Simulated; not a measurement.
# CsHg, PBEsol: a self-consistent calculation at fixed positions

Program: an electronic-structure code (development build), plane waves with its own PAW datasets. The cell is a known structure type with other elements put in, at an estimated volume. It was generated, and needn't be a real material.

## Input

Lengths are in Å, energies in eV and positions fractional. Keys for the starting density, mixing and convergence are left out.

```yaml
crystal:
  lattice:
    - [4.103548, 0.0, 0.0]
    - [0.0, 4.103548, 0.0]
    - [0.0, 0.0, 4.103548]
  atoms:
    - { symbol: Cs, position: [0.5, 0.5, 0.5] }
    - { symbol: Hg, position: [0.0, 0.0, 0.0] }
kpoints:
  mp_grid: { grid: [5, 5, 5], shift: [0.5, 0.5, 0.5] }
magnetization:
  spin_polarized: false
scf:
  occupations: { method: methfessel_paxton, width: 0.0122 }
  lower_state_search: "off"
hamiltonian:
  pseudopotentials: { kind: paw }
  xc: pbesol
basis:
  ecutwfc: 420
```

## Result

- Free energy: -19253.9084 eV per cell, -9626.9542 eV per atom (its zero depends on the PAW datasets)
- Energy extrapolated to zero smearing: -19253.9082 eV per cell
- Valence electrons: 29
- k-points at the start of the run: 10
- Spin: not polarised

Electrons near each atom are the smooth valence density's integral over a sphere (radii in Å: Cs 1.40, Hg 1.40). The spheres may overlap, only waves up to 11 Å⁻¹ are summed, and the values aren't ionic charges.

| Atom | Electrons |
|---|---|
| Cs 1 | 6.71 |
| Hg 2 | 18.56 |

Long-wave Fourier components of the smooth valence density, as the integral over the cell of the density times exp(-iG·r), in electrons:

| h k l | d, Å | Re | Im |
|---|---|---|---|
| 0 0 1 | 4.104 | 10.6 | 0.00 |
| 0 1 0 | 4.104 | 10.6 | 0.00 |
| 1 0 0 | 4.104 | 10.6 | 0.00 |
| 0 1 1 | 2.902 | 14.9 | 0.00 |
| 0 1 -1 | 2.902 | 14.9 | 0.00 |
| 1 0 1 | 2.902 | 14.9 | 0.00 |
| 1 0 -1 | 2.902 | 14.9 | 0.00 |
| 1 1 0 | 2.902 | 14.9 | 0.00 |
| 1 -1 0 | 2.902 | 14.9 | 0.00 |
| 1 1 1 | 2.369 | 8.23 | 0.00 |
| 1 1 -1 | 2.369 | 8.23 | 0.00 |
| 1 -1 1 | 2.369 | 8.23 | 0.00 |
| 1 -1 -1 | 2.369 | 8.23 | 0.00 |
| 0 0 2 | 2.052 | 8.79 | 0.00 |

This state isn't known to be the ground state.
